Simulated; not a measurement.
# Rb2Pa2F12, a composed functional: a self-consistent calculation at fixed positions

Program: an electronic-structure code (development build), plane waves with its own PAW datasets. The cell is disordered. It was generated, and needn't be a real material.

## Input

Lengths are in Å, energies in eV and positions fractional. Keys for the starting density, mixing and convergence are left out.

```yaml
crystal:
  lattice:
    - [7.109263, 0.408452, -1.948812]
    - [-0.021998, 7.270772, -0.071002]
    - [0.261757, -0.011108, 5.914622]
  atoms:
    - { symbol: Rb, position: [0.597986, 0.816989, 0.102822] }
    - { symbol: Rb, position: [0.079461, 0.960603, 0.735761] }
    - { symbol: Pa, position: [0.6904, 0.300601, 0.392782] }
    - { symbol: Pa, position: [0.229582, 0.559392, 0.355917] }
    - { symbol: F, position: [0.361526, 0.209836, 0.073331] }
    - { symbol: F, position: [0.022046, 0.151359, 0.281777] }
    - { symbol: F, position: [0.037301, 0.400664, 0.663324] }
    - { symbol: F, position: [0.668248, 0.965078, 0.657502] }
    - { symbol: F, position: [0.881779, 0.629023, 0.467152] }
    - { symbol: F, position: [0.165579, 0.567821, 0.867206] }
    - { symbol: F, position: [0.908466, 0.605914, 0.78206] }
    - { symbol: F, position: [0.077238, 0.284223, 0.042594] }
    - { symbol: F, position: [0.435944, 0.883297, 0.522141] }
    - { symbol: F, position: [0.853566, 0.490745, 0.081966] }
    - { symbol: F, position: [0.652458, 0.586963, 0.706821] }
    - { symbol: F, position: [0.001741, 0.876432, 0.192639] }
kpoints:
  mp_grid: { grid: [3, 3, 3], shift: [0.5, 0.0, 0.5] }
magnetization:
  spin_polarized: false
scf:
  occupations: { method: fermi_dirac }
  lower_state_search: "off"
hamiltonian:
  pseudopotentials: { kind: paw }
  xc: { exchange: r2scan, correlation: pbesol }
basis:
  ecutwfc: 500
```

## Result

- Free energy: -43638.4122 eV per cell, -2727.4008 eV per atom (its zero depends on the PAW datasets)
- Energy extrapolated to zero smearing: -43638.1073 eV per cell
- Valence electrons: 128
- k-points at the start of the run: 14
- Spin: not polarised

Electrons near each atom are the smooth valence density's integral over a sphere (radii in Å: Rb 1.40, Pa 1.40, F 0.96). The spheres may overlap, only waves up to 11 Å⁻¹ are summed, and the values aren't ionic charges.

| Atom | Electrons |
|---|---|
| Rb 1 | 7.45 |
| Rb 2 | 7.46 |
| Pa 3 | 9.27 |
| Pa 4 | 9.22 |
| F 5 | 6.62 |
| F 6 | 6.57 |
| F 7 | 6.66 |
| F 8 | 6.62 |
| F 9 | 6.64 |
| F 10 | 6.63 |
| F 11 | 6.50 |
| F 12 | 6.56 |
| F 13 | 6.63 |
| F 14 | 6.62 |
| F 15 | 6.59 |
| F 16 | 6.64 |

Long-wave Fourier components of the smooth valence density, as the integral over the cell of the density times exp(-iG·r), in electrons:

| h k l | d, Å | Re | Im |
|---|---|---|---|
| 0 1 0 | 7.260 | -15.6 | 6.00 |
| 1 0 0 | 7.189 | 24.7 | 5.78 |
| 0 0 1 | 5.774 | -4.75 | -2.27 |
| 1 1 0 | 5.252 | -21.3 | -7.86 |
| 1 0 -1 | 5.083 | 11.7 | -9.97 |
| 1 -1 0 | 4.977 | -7.45 | 1.65 |
| 0 1 1 | 4.520 | -13.9 | -12.6 |
| 0 1 -1 | 4.518 | 11.0 | -1.53 |
| 1 1 -1 | 4.240 | -11.3 | 11.8 |
| 1 -1 -1 | 4.092 | 11.5 | 4.19 |
| 1 0 1 | 4.083 | 2.81 | -8.78 |
| 0 2 0 | 3.630 | 9.89 | -0.49 |
| 1 1 1 | 3.607 | -7.77 | -12.0 |
| 2 0 0 | 3.595 | 11.2 | -12.5 |

This state isn't known to be the ground state.
